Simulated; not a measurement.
# O7K6Bi2, r2SCAN: a self-consistent calculation at fixed positions

Program: an electronic-structure code (development build), plane waves with its own PAW datasets. The cell is a crystal's, with a point defect. It was generated, and needn't be a real material.

## Input

Lengths are in Å, energies in eV and positions fractional. Keys for the starting density, mixing and convergence are left out.

```yaml
crystal:
  lattice:
    - [6.272569, -0.005459, 0.000732]
    - [-1.714597, 6.188239, 0.000705]
    - [-0.835692, -1.800279, 7.192761]
  atoms:
    - { symbol: O, position: [0.022136, 0.101571, 0.229807] }
    - { symbol: O, position: [0.98365, 0.890502, 0.758917] }
    - { symbol: K, position: [0.163725, 0.765318, 0.159186] }
    - { symbol: K, position: [0.83948, 0.23965, 0.836277] }
    - { symbol: O, position: [0.171095, 0.54472, 0.428606] }
    - { symbol: O, position: [0.826456, 0.444107, 0.573999] }
    - { symbol: O, position: [0.752857, 0.479154, 0.147201] }
    - { symbol: O, position: [0.242313, 0.530903, 0.857055] }
    - { symbol: Bi, position: [0.837293, 0.297182, 0.316841] }
    - { symbol: Bi, position: [0.166, 0.71739, 0.678005] }
    - { symbol: K, position: [0.351806, 0.22284, 0.537581] }
    - { symbol: K, position: [0.651673, 0.778199, 0.467254] }
    - { symbol: O, position: [0.460825, 0.951214, 0.738451] }
    - { symbol: K, position: [0.327065, 0.221898, 0.033677] }
    - { symbol: K, position: [0.672094, 0.777092, 0.970319] }
kpoints:
  mp_grid: { grid: [3, 3, 3], shift: [0.0, 0.0, 0.5] }
magnetization:
  spin_polarized: false
scf:
  occupations: { method: fermi_dirac }
hamiltonian:
  pseudopotentials: { kind: paw }
  xc: r2scan
total_charge: -2
basis:
  ecutwfc: 500
```

## Result

- Free energy: -38040.4915 eV per cell, -2536.0328 eV per atom (its zero depends on the PAW datasets)
- Energy extrapolated to zero smearing: -38040.4670 eV per cell
- Valence electrons: 128
- k-points at the start of the run: 14
- Spin: not polarised

Electrons near each atom are the smooth valence density's integral over a sphere (radii in Å: O 0.95, K 1.40, Bi 1.40). The spheres may overlap, only waves up to 11 Å⁻¹ are summed, and the values aren't ionic charges.

| Atom | Electrons |
|---|---|
| O 1 | 5.74 |
| O 2 | 5.82 |
| K 3 | 7.96 |
| K 4 | 7.98 |
| O 5 | 5.79 |
| O 6 | 5.79 |
| O 7 | 5.72 |
| O 8 | 5.70 |
| Bi 9 | 13.42 |
| Bi 10 | 13.75 |
| K 11 | 7.91 |
| K 12 | 7.91 |
| O 13 | 5.77 |
| K 14 | 7.94 |
| K 15 | 7.94 |

Long-wave Fourier components of the smooth valence density, as its integral over the cell times exp(-iG·r), in electrons:

| h k l | d, Å | Re | Im |
|---|---|---|---|
| 0 0 1 | 7.193 | -5.22 | 5.93 |
| 0 1 0 | 6.002 | -7.33 | 2.14 |
| 1 0 0 | 5.949 | 16.3 | -1.63 |
| 0 1 -1 | 5.282 | 23.0 | -6.19 |
| 1 -1 0 | 5.045 | -18.8 | -0.84 |
| 1 0 -1 | 5.040 | -14.8 | 5.36 |
| 1 -1 1 | 4.241 | 10.5 | -5.54 |
| 1 0 1 | 4.233 | 8.99 | -5.20 |
| 0 1 1 | 4.140 | -9.43 | 5.63 |
| 1 -1 -1 | 4.027 | 11.5 | 6.16 |
| 1 1 -1 | 3.711 | 18.6 | 3.53 |
| 1 1 0 | 3.708 | 4.47 | -3.46 |
| 0 0 2 | 3.597 | -7.37 | -2.59 |
| 0 1 -2 | 3.480 | -19.5 | 1.01 |

This state isn't known to be the ground state.
